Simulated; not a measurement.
# O3Ba, a composed functional: a self-consistent calculation at fixed positions

Program: an electronic-structure code (development build), plane waves with its own PAW datasets. The cell is a crystal's, with a point defect. It was generated, and needn't be a real material.

## Input

Lengths are in Å, energies in eV and positions fractional. Keys for the starting density, mixing and convergence are left out.

```yaml
crystal:
  lattice:
    - [4.07811, -0.028054, 0.025013]
    - [-0.028054, 3.964526, 0.037326]
    - [0.025013, 0.037326, 4.177807]
  atoms:
    - { symbol: O, position: [0.538684, 0.48895, 0.042444] }
    - { symbol: O, position: [0.99759, 0.496297, 0.540588] }
    - { symbol: O, position: [0.459209, 0.98355, 0.524165] }
    - { symbol: Ba, position: [0.030655, 0.036177, 0.035238] }
kpoints:
  mp_grid: { grid: [3, 3, 3], shift: [0, 0, 0] }
magnetization:
  spin_polarized: false
scf:
  occupations: { method: gaussian, width: 0.2787 }
hamiltonian:
  pseudopotentials: { kind: paw }
  xc: { exchange: pbesol, correlation: pbesol, exx: { coeff: 0.238 } }
basis:
  ecutwfc: 420
```

## Result

The hybrid ran on the mesh above. Its free energy and density were then corrected to a 5×5×4 mesh, by adding the change that a PBEsol run showed between the two meshes.

- Free energy: -7567.3535 eV per cell, -1891.8384 eV per atom (its zero depends on the PAW datasets)
- Valence electrons: 28
- k-points at the start of the run: 14
- Spin: not polarised

Electrons near each atom are the smooth valence density's integral over a sphere (radii in Å: O 0.95, Ba 1.40). The spheres may overlap, only waves up to 11 Å⁻¹ are summed, and the values aren't ionic charges.

| Atom | Electrons |
|---|---|
| O 1 | 5.24 |
| O 2 | 5.23 |
| O 3 | 5.21 |
| Ba 4 | 7.36 |

Long-wave Fourier components of the smooth valence density, as its integral over the cell times exp(-iG·r), in electrons:

| h k l | d, Å | Re | Im |
|---|---|---|---|
| 0 0 1 | 4.177 | 0.39 | -0.52 |
| 1 0 0 | 4.078 | 0.61 | -1.01 |
| 0 1 0 | 3.964 | 0.14 | -1.10 |
| 1 0 1 | 2.936 | -0.72 | 2.24 |
| 0 1 1 | 2.902 | -1.45 | -1.32 |
| 1 0 -1 | 2.900 | -1.35 | 0.51 |
| 1 -1 0 | 2.862 | -1.28 | -1.77 |
| 0 1 -1 | 2.849 | -0.99 | -1.34 |
| 1 1 0 | 2.822 | -1.30 | -3.59 |
| 1 -1 -1 | 2.366 | 12.2 | 2.24 |
| 1 1 1 | 2.362 | 11.6 | -2.68 |
| 1 -1 1 | 2.356 | 11.7 | -3.18 |
| 1 1 -1 | 2.315 | 11.6 | 2.66 |
| 0 0 2 | 2.088 | 9.24 | -4.48 |

This state isn't known to be the ground state.
